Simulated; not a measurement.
# PdSc3N, PBE0: a self-consistent calculation at fixed positions

Program: an electronic-structure code (development build), plane waves with its own PAW datasets. The cell is a known structure type with other elements put in, then strained and with its atoms displaced. It was generated, and needn't be a real material.

## Input

Lengths are in Å, energies in eV and positions fractional. Keys for the starting density, mixing and convergence are left out.

```yaml
crystal:
  lattice:
    - [4.446409, 0.00444, 0.017299]
    - [0.00444, 4.431125, -0.001161]
    - [0.017299, -0.001161, 4.424495]
  atoms:
    - { symbol: Pd, position: [0.004292, 0.011744, 0.993634] }
    - { symbol: Sc, position: [0.99777, 0.485709, 0.492098] }
    - { symbol: Sc, position: [0.50509, 0.001564, 0.502128] }
    - { symbol: Sc, position: [0.507675, 0.498629, 0.011922] }
    - { symbol: "N", position: [0.509063, 0.488654, 0.494825] }
kpoints:
  mp_grid: { grid: [3, 3, 3], shift: [0, 0, 0] }
magnetization:
  spin_polarized: false
scf:
  occupations: { method: fermi_dirac }
hamiltonian:
  pseudopotentials: { kind: paw }
  xc: pbe0
basis:
  ecutwfc: 420
```

## Result

The hybrid ran on the mesh above. Its free energy and density were then corrected to a 4×4×4 mesh, by adding the change that a PBE run showed between the two meshes.

- Free energy: -13773.0081 eV per cell, -2754.6016 eV per atom (its zero depends on the PAW datasets)
- Valence electrons: 56
- k-points at the start of the run: 14
- Spin: not polarised

Electrons near each atom are the smooth valence density's integral over a sphere (radii in Å: Pd 1.40, Sc 1.40, N 1.02). The spheres may overlap, only waves up to 11 Å⁻¹ are summed, and the values aren't ionic charges.

| Atom | Electrons |
|---|---|
| Pd 1 | 17.23 |
| Sc 2 | 9.53 |
| Sc 3 | 9.54 |
| Sc 4 | 9.55 |
| N 5 | 5.02 |

Long-wave Fourier components of the smooth valence density, as its integral over the cell times exp(-iG·r), in electrons:

| h k l | d, Å | Re | Im |
|---|---|---|---|
| 1 0 0 | 4.446 | 2.41 | 0.62 |
| 0 1 0 | 4.431 | 2.39 | -2.30 |
| 0 0 1 | 4.424 | 2.37 | -0.46 |
| 1 0 1 | 3.148 | 9.27 | 0.17 |
| 1 1 0 | 3.142 | 9.18 | -1.81 |
| 1 -1 0 | 3.135 | 9.15 | 0.35 |
| 0 1 -1 | 3.132 | 9.11 | -1.54 |
| 0 1 1 | 3.130 | 9.09 | 1.45 |
| 1 0 -1 | 3.124 | 9.13 | -1.22 |
| 1 1 1 | 2.568 | 23.0 | -0.86 |
| 1 -1 1 | 2.565 | 23.0 | 0.13 |
| 1 1 -1 | 2.555 | 22.9 | -1.01 |
| 1 -1 -1 | 2.551 | 22.9 | -0.03 |
| 2 0 0 | 2.223 | 25.0 | -1.38 |

This state isn't known to be the ground state.
